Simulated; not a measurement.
# Pd2Cu2Se10Cr2, PBE: a self-consistent calculation at fixed positions

Program: an electronic-structure code (development build), plane waves with its own PAW datasets. The cell is a known structure type with other elements put in, then strained and with its atoms displaced. It was generated, and needn't be a real material.

## Input

Lengths are in Å, energies in eV and positions fractional. Keys for the starting density, mixing and convergence are left out.

```yaml
crystal:
  lattice:
    - [5.738193, -0.057753, -0.038065]
    - [-0.067119, 6.683821, -0.12161]
    - [-1.808739, -0.129384, 8.621678]
  atoms:
    - { symbol: Pd, position: [0.492245, 0.996173, 0.496004] }
    - { symbol: Pd, position: [0.507853, 0.483413, 0.498925] }
    - { symbol: Cu, position: [0.127246, 0.256256, 0.607866] }
    - { symbol: Cu, position: [0.902493, 0.74774, 0.386723] }
    - { symbol: Se, position: [0.716791, 0.255736, 0.631451] }
    - { symbol: Se, position: [0.265358, 0.745295, 0.366823] }
    - { symbol: Se, position: [0.698629, 0.239012, 0.894969] }
    - { symbol: Se, position: [0.305753, 0.753018, 0.114745] }
    - { symbol: Se, position: [0.042589, 0.753027, 0.66327] }
    - { symbol: Se, position: [0.950193, 0.234197, 0.335835] }
    - { symbol: Se, position: [0.316895, 0.992882, 0.715207] }
    - { symbol: Se, position: [0.678444, 0.486213, 0.276986] }
    - { symbol: Se, position: [0.689849, 0.035817, 0.290242] }
    - { symbol: Se, position: [0.290969, 0.519784, 0.694788] }
    - { symbol: Cr, position: [0.251596, 0.245363, 0.050384] }
    - { symbol: Cr, position: [0.752017, 0.758561, 0.946119] }
kpoints:
  mp_grid: { grid: [3, 3, 2], shift: [0.5, 0.0, 0.0] }
magnetization:
  spin_polarized: false
scf:
  occupations: { method: fermi_dirac }
  lower_state_search: "off"
hamiltonian:
  pseudopotentials: { kind: paw }
  xc: pbe
basis:
  ecutwfc: 420
```

## Result

- Free energy: -88627.4069 eV per cell, -5539.2129 eV per atom (its zero depends on the PAW datasets)
- Energy extrapolated to zero smearing: -88626.9124 eV per cell
- Valence electrons: 262
- k-points at the start of the run: 10
- Spin: not polarised

Electrons near each atom are the smooth valence density's integral over a sphere (radii in Å: Pd 1.40, Cu 1.40, Se 1.40, Cr 1.40). The spheres may overlap, only waves up to 11 Å⁻¹ are summed, and the values aren't ionic charges.

| Atom | Electrons |
|---|---|
| Pd 1 | 17.87 |
| Pd 2 | 17.86 |
| Cu 3 | 19.35 |
| Cu 4 | 19.18 |
| Se 5 | 15.66 |
| Se 6 | 15.71 |
| Se 7 | 14.92 |
| Se 8 | 14.99 |
| Se 9 | 15.50 |
| Se 10 | 15.73 |
| Se 11 | 15.46 |
| Se 12 | 15.33 |
| Se 13 | 15.81 |
| Se 14 | 15.81 |
| Cr 15 | 12.58 |
| Cr 16 | 12.56 |

Long-wave Fourier components of the smooth valence density, as its integral over the cell times exp(-iG·r), in electrons:

| h k l | d, Å | Re | Im |
|---|---|---|---|
| 0 0 1 | 8.605 | -64.4 | -2.18 |
| 0 1 0 | 6.680 | 2.01 | -3.27 |
| 1 0 0 | 5.607 | -12.3 | -2.65 |
| 0 1 -1 | 5.370 | -19.6 | 1.22 |
| 1 0 -1 | 5.233 | -28.4 | 3.96 |
| 0 1 1 | 5.188 | 25.3 | 1.30 |
| 1 -1 0 | 4.353 | -20.3 | -4.85 |
| 0 0 2 | 4.303 | -2.37 | -2.08 |
| 1 0 1 | 4.298 | 22.0 | 4.44 |
| 1 1 0 | 4.238 | 18.9 | 6.42 |
| 1 -1 -1 | 4.127 | -2.51 | 2.27 |
| 1 1 -1 | 4.112 | 3.20 | 3.72 |
| 1 0 -2 | 3.829 | 40.7 | -4.16 |
| 1 -1 1 | 3.680 | 16.9 | 2.99 |

This state isn't known to be the ground state.
